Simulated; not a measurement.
# Na2Se, LC-ωPBE: a self-consistent calculation at fixed positions

Program: an electronic-structure code (development build), plane waves with its own PAW datasets. The cell is strained, with displaced atoms. It was generated, and needn't be a real material.

## Input

Lengths are in Å, energies in eV and positions fractional. Keys for the starting density, mixing and convergence are left out.

```yaml
crystal:
  lattice:
    - [-0.002628, 3.378534, 3.423733]
    - [3.418445, -0.005379, 3.426484]
    - [3.408287, 3.371127, 0.00478]
  atoms:
    - { symbol: Na, position: [0.246674, 0.297144, 0.246522] }
    - { symbol: Na, position: [0.78132, 0.724204, 0.71179] }
    - { symbol: Se, position: [0.969106, 0.020375, 0.036967] }
kpoints:
  mp_grid: { grid: [3, 3, 3], shift: [0, 0, 0] }
magnetization:
  spin_polarized: false
scf:
  occupations: { method: fermi_dirac }
hamiltonian:
  pseudopotentials: { kind: paw }
  xc: lc_wpbe
basis:
  ecutwfc: 420
```

## Result

The hybrid ran on the mesh above. Its free energy and density were then corrected to a 5×5×5 mesh, by adding the change that a PBE run showed between the two meshes.

- Free energy: -8448.6570 eV per cell, -2816.2190 eV per atom (its zero depends on the PAW datasets)
- Valence electrons: 34
- k-points at the start of the run: 14
- Spin: not polarised

Electrons near each atom are the smooth valence density's integral over a sphere (radii in Å: Na 1.40, Se 1.40). The spheres may overlap, only waves up to 11 Å⁻¹ are summed, and the values aren't ionic charges.

| Atom | Electrons |
|---|---|
| Na 1 | 8.26 |
| Na 2 | 8.32 |
| Se 3 | 15.13 |

Long-wave Fourier components of the smooth valence density, as its integral over the cell times exp(-iG·r), in electrons:

| h k l | d, Å | Re | Im |
|---|---|---|---|
| 0 1 0 | 3.939 | 9.44 | -1.42 |
| 1 0 0 | 3.934 | 14.2 | 2.35 |
| 1 1 1 | 3.930 | 16.0 | -2.21 |
| 0 0 1 | 3.923 | 10.9 | -3.18 |
| 1 1 0 | 3.423 | -1.82 | 2.93 |
| 0 1 1 | 3.415 | -2.02 | -5.03 |
| 1 0 1 | 3.377 | -2.10 | -1.05 |
| 1 2 1 | 2.420 | 19.6 | -3.65 |
| 1 0 -1 | 2.415 | 19.8 | 1.25 |
| 1 -1 0 | 2.406 | 20.0 | 2.65 |
| 2 1 1 | 2.405 | 21.0 | -1.08 |
| 0 1 -1 | 2.403 | 20.7 | -1.39 |
| 1 1 2 | 2.397 | 19.7 | -2.34 |
| 1 2 0 | 2.063 | 11.5 | -1.30 |

This state isn't known to be the ground state.
